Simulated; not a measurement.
# Sr2Ag2Li2, r2SCAN: a self-consistent calculation at fixed positions

Program: an electronic-structure code (development build), plane waves with its own PAW datasets. The cell is a known structure type with other elements put in, at an estimated volume. It was generated, and needn't be a real material.

## Input

Lengths are in Å, energies in eV and positions fractional. Keys for the starting density, mixing and convergence are left out.

```yaml
crystal:
  lattice:
    - [4.448431, 0.0, 0.0]
    - [-2.224216, 3.852455, 0.0]
    - [0.0, 0.0, 7.736402]
  atoms:
    - { symbol: Sr, position: [0.0, 0.0, 0.0] }
    - { symbol: Sr, position: [0.0, 0.0, 0.5] }
    - { symbol: Ag, position: [0.3333, 0.6667, 0.25] }
    - { symbol: Ag, position: [0.6666, 0.3333, 0.75] }
    - { symbol: Li, position: [0.3333, 0.6667, 0.75] }
    - { symbol: Li, position: [0.6666, 0.3333, 0.25] }
kpoints:
  mp_grid: { grid: [5, 5, 3], shift: [0.0, 0.0, 0.0] }
magnetization:
  spin_polarized: false
scf:
  occupations: { method: fermi_dirac }
  lower_state_search: "off"
hamiltonian:
  pseudopotentials: { kind: paw }
  xc: r2scan
basis:
  ecutwfc: 500
```

## Result

- Free energy: -22728.6217 eV per cell, -3788.1036 eV per atom (its zero depends on the PAW datasets)
- Energy extrapolated to zero smearing: -22728.5846 eV per cell
- Valence electrons: 64
- k-points at the start of the run: 18
- Spin: not polarised

Electrons near each atom are the smooth valence density's integral over a sphere (radii in Å: Sr 1.40, Ag 1.40, Li 1.40). The spheres may overlap, only waves up to 11 Å⁻¹ are summed, and the values aren't ionic charges.

| Atom | Electrons |
|---|---|
| Sr 1 | 8.09 |
| Sr 2 | 8.09 |
| Ag 3 | 18.19 |
| Ag 4 | 18.19 |
| Li 5 | 2.89 |
| Li 6 | 2.89 |

Long-wave Fourier components of the smooth valence density, as its integral over the cell times exp(-iG·r), in electrons:

| h k l | d, Å | Re | Im |
|---|---|---|---|
| 0 0 2 | 3.868 | -21.8 | 0.00 |
| 0 1 0 | 3.853 | -4.98 | 0.00 |
| 1 0 0 | 3.853 | -4.99 | -0.01 |
| 1 -1 0 | 3.853 | -4.99 | -0.01 |
| 0 1 1 | 3.449 | 20.6 | 0.00 |
| 0 1 -1 | 3.449 | -20.6 | 0.00 |
| 1 0 1 | 3.449 | -20.6 | -0.01 |
| 1 0 -1 | 3.449 | 20.6 | 0.01 |
| 1 -1 1 | 3.449 | 20.6 | 0.01 |
| 1 -1 -1 | 3.449 | -20.6 | -0.01 |
| 0 1 2 | 2.730 | 21.6 | 0.00 |
| 0 1 -2 | 2.730 | 21.6 | 0.00 |
| 1 0 2 | 2.730 | 21.6 | 0.00 |
| 1 0 -2 | 2.730 | 21.6 | 0.00 |

This state isn't known to be the ground state.
